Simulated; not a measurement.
# Au2Cs2, PBE: a self-consistent calculation at fixed positions

Program: an electronic-structure code (development build), plane waves with its own PAW datasets. The cell is strained, with displaced atoms. It was generated, and needn't be a real material.

## Input

Lengths are in Å, energies in eV and positions fractional. Keys for the starting density, mixing and convergence are left out.

```yaml
crystal:
  lattice:
    - [8.544573, 0.037955, -0.021083]
    - [0.018978, 4.327317, 0.114619]
    - [-0.010542, 0.114619, 4.249778]
  atoms:
    - { symbol: Au, position: [0.028281, 0.035124, 0.061128] }
    - { symbol: Au, position: [0.47864, 0.901652, 0.979793] }
    - { symbol: Cs, position: [0.279569, 0.485839, 0.533403] }
    - { symbol: Cs, position: [0.753115, 0.503989, 0.389676] }
kpoints:
  mp_grid: { grid: [2, 4, 4], shift: [0.0, 0.5, 0.0] }
magnetization:
  spin_polarized: false
scf:
  occupations: { method: fermi_dirac }
  lower_state_search: "off"
hamiltonian:
  pseudopotentials: { kind: paw }
  xc: pbe
basis:
  ecutwfc: 420
```

## Result

- Free energy: -37641.0934 eV per cell, -9410.2733 eV per atom (its zero depends on the PAW datasets)
- Energy extrapolated to zero smearing: -37641.0933 eV per cell
- Valence electrons: 56
- k-points at the start of the run: 16
- Spin: not polarised

Electrons near each atom are the smooth valence density's integral over a sphere (radii in Å: Au 1.40, Cs 1.40). The spheres may overlap, only waves up to 11 Å⁻¹ are summed, and the values aren't ionic charges.

| Atom | Electrons |
|---|---|
| Au 1 | 17.76 |
| Au 2 | 17.80 |
| Cs 3 | 6.70 |
| Cs 4 | 6.69 |

Long-wave Fourier components of the smooth valence density, as its integral over the cell times exp(-iG·r), in electrons:

| h k l | d, Å | Re | Im |
|---|---|---|---|
| 1 0 0 | 8.544 | -1.36 | -5.47 |
| 0 1 0 | 4.322 | 16.8 | 5.09 |
| 2 0 0 | 4.272 | 18.8 | 0.77 |
| 0 0 1 | 4.245 | 19.9 | -5.86 |
| 1 1 0 | 3.871 | 2.96 | -15.2 |
| 1 -1 0 | 3.843 | 2.86 | 7.08 |
| 1 0 -1 | 3.810 | -3.28 | 3.89 |
| 1 0 1 | 3.794 | 2.73 | -10.5 |
| 0 1 1 | 3.113 | 24.7 | 2.95 |
| 2 1 0 | 3.052 | 23.7 | 1.72 |
| 2 -1 0 | 3.025 | 28.7 | -7.06 |
| 2 0 -1 | 3.019 | 28.8 | -0.49 |
| 2 0 1 | 3.003 | 24.5 | -3.23 |
| 0 1 -1 | 2.951 | 26.6 | 6.32 |

This state isn't known to be the ground state.
